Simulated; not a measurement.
# Sr2F2Ag2Sb2, PBE: a self-consistent calculation at fixed positions

Program: an electronic-structure code (development build), plane waves with its own PAW datasets. The cell is a known structure type with other elements put in, then strained and with its atoms displaced. It was generated, and needn't be a real material.

## Input

Lengths are in Å, energies in eV and positions fractional. Keys for the starting density, mixing and convergence are left out.

```yaml
crystal:
  lattice:
    - [4.456467, 0.000448, 0.009557]
    - [0.000448, 4.471869, -0.00716]
    - [0.021057, -0.015775, 9.877272]
  atoms:
    - { symbol: Sr, position: [0.734324, 0.740203, 0.37988] }
    - { symbol: Sr, position: [0.266324, 0.295707, 0.64356] }
    - { symbol: F, position: [0.253926, 0.731754, 0.482241] }
    - { symbol: F, position: [0.764559, 0.170708, 0.497692] }
    - { symbol: Ag, position: [0.280591, 0.75106, 0.991315] }
    - { symbol: Ag, position: [0.766738, 0.232372, 0.994684] }
    - { symbol: Sb, position: [0.219722, 0.292669, 0.190913] }
    - { symbol: Sb, position: [0.711515, 0.769538, 0.841731] }
kpoints:
  mp_grid: { grid: [4, 4, 2], shift: [0.5, 0.5, 0.0] }
magnetization:
  spin_polarized: false
scf:
  occupations: { method: fermi_dirac, width: 0.0444 }
  lower_state_search: "off"
hamiltonian:
  pseudopotentials: { kind: paw }
  xc: pbe
basis:
  ecutwfc: 420
```

## Result

- Free energy: -36861.6931 eV per cell, -4607.7116 eV per atom (its zero depends on the PAW datasets)
- Energy extrapolated to zero smearing: -36861.6830 eV per cell
- Valence electrons: 102
- k-points at the start of the run: 16
- Spin: not polarised

Electrons near each atom are the smooth valence density's integral over a sphere (radii in Å: Sr 1.40, F 0.96, Ag 1.40, Sb 1.40). The spheres may overlap, only waves up to 11 Å⁻¹ are summed, and the values aren't ionic charges.

| Atom | Electrons |
|---|---|
| Sr 1 | 8.06 |
| Sr 2 | 7.93 |
| F 3 | 6.71 |
| F 4 | 6.70 |
| Ag 5 | 18.15 |
| Ag 6 | 18.09 |
| Sb 7 | 13.06 |
| Sb 8 | 13.29 |

Long-wave Fourier components of the smooth valence density, as its integral over the cell times exp(-iG·r), in electrons:

| h k l | d, Å | Re | Im |
|---|---|---|---|
| 0 0 1 | 9.877 | 23.4 | 0.29 |
| 0 0 2 | 4.939 | 29.9 | 7.59 |
| 0 1 0 | 4.472 | 0.23 | 1.48 |
| 1 0 0 | 4.456 | -2.84 | 0.11 |
| 0 1 -1 | 4.079 | 10.5 | -2.21 |
| 0 1 1 | 4.069 | -9.42 | 3.46 |
| 1 0 1 | 4.069 | -11.9 | -2.94 |
| 1 0 -1 | 4.056 | 8.77 | 5.72 |
| 0 1 -2 | 3.320 | 32.0 | 1.02 |
| 1 0 2 | 3.316 | -24.3 | 1.46 |
| 0 1 2 | 3.310 | -21.0 | 8.80 |
| 1 0 -2 | 3.301 | 22.1 | 8.43 |
| 0 0 3 | 3.292 | 5.36 | 5.25 |
| 1 1 0 | 3.157 | 8.96 | 0.94 |

This state isn't known to be the ground state.
